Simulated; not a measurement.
# Zr3Lu, LDA: a self-consistent calculation at fixed positions

Program: an electronic-structure code (development build), plane waves with its own PAW datasets. The cell is a known structure type with other elements put in, at an estimated volume. It was generated, and needn't be a real material.

## Input

Lengths are in Å, energies in eV and positions fractional. Keys for the starting density, mixing and convergence are left out.

```yaml
crystal:
  lattice:
    - [4.207933, 0.0, 0.0]
    - [0.0, 4.207933, 0.0]
    - [0.0, 0.0, 4.207933]
  atoms:
    - { symbol: Zr, position: [0.0, 0.5, 0.5] }
    - { symbol: Zr, position: [0.5, 0.0, 0.5] }
    - { symbol: Zr, position: [0.5, 0.5, 0.0] }
    - { symbol: Lu, position: [0.0, 0.0, 0.0] }
kpoints:
  mp_grid: { grid: [4, 4, 4], shift: [0.0, 0.0, 0.0] }
magnetization:
  spin_polarized: false
scf:
  occupations: { method: fermi_dirac }
  lower_state_search: "off"
hamiltonian:
  pseudopotentials: { kind: paw }
  xc: lda
basis:
  ecutwfc: 420
```

## Result

- Free energy: -26724.3267 eV per cell, -6681.0817 eV per atom (its zero depends on the PAW datasets)
- Energy extrapolated to zero smearing: -26724.2370 eV per cell
- Valence electrons: 61
- k-points at the start of the run: 10
- Spin: not polarised

Electrons near each atom are the smooth valence density's integral over a sphere (radii in Å: Zr 1.40, Lu 1.40). The spheres may overlap, only waves up to 11 Å⁻¹ are summed, and the values aren't ionic charges.

| Atom | Electrons |
|---|---|
| Zr 1 | 10.47 |
| Zr 2 | 10.47 |
| Zr 3 | 10.47 |
| Lu 4 | 23.50 |

Long-wave Fourier components of the smooth valence density, as its integral over the cell times exp(-iG·r), in electrons:

| h k l | d, Å | Re | Im |
|---|---|---|---|
| 0 0 1 | 4.208 | 12.1 | 0.00 |
| 0 1 0 | 4.208 | 12.1 | 0.00 |
| 1 0 0 | 4.208 | 12.1 | 0.00 |
| 0 1 1 | 2.975 | 11.2 | 0.00 |
| 0 1 -1 | 2.975 | 11.2 | 0.00 |
| 1 0 1 | 2.975 | 11.2 | 0.00 |
| 1 0 -1 | 2.975 | 11.2 | 0.00 |
| 1 1 0 | 2.975 | 11.2 | 0.00 |
| 1 -1 0 | 2.975 | 11.2 | 0.00 |
| 1 1 1 | 2.429 | 28.3 | 0.00 |
| 1 1 -1 | 2.429 | 28.3 | 0.00 |
| 1 -1 1 | 2.429 | 28.3 | 0.00 |
| 1 -1 -1 | 2.429 | 28.3 | 0.00 |
| 0 0 2 | 2.104 | 23.6 | 0.00 |

This state isn't known to be the ground state.
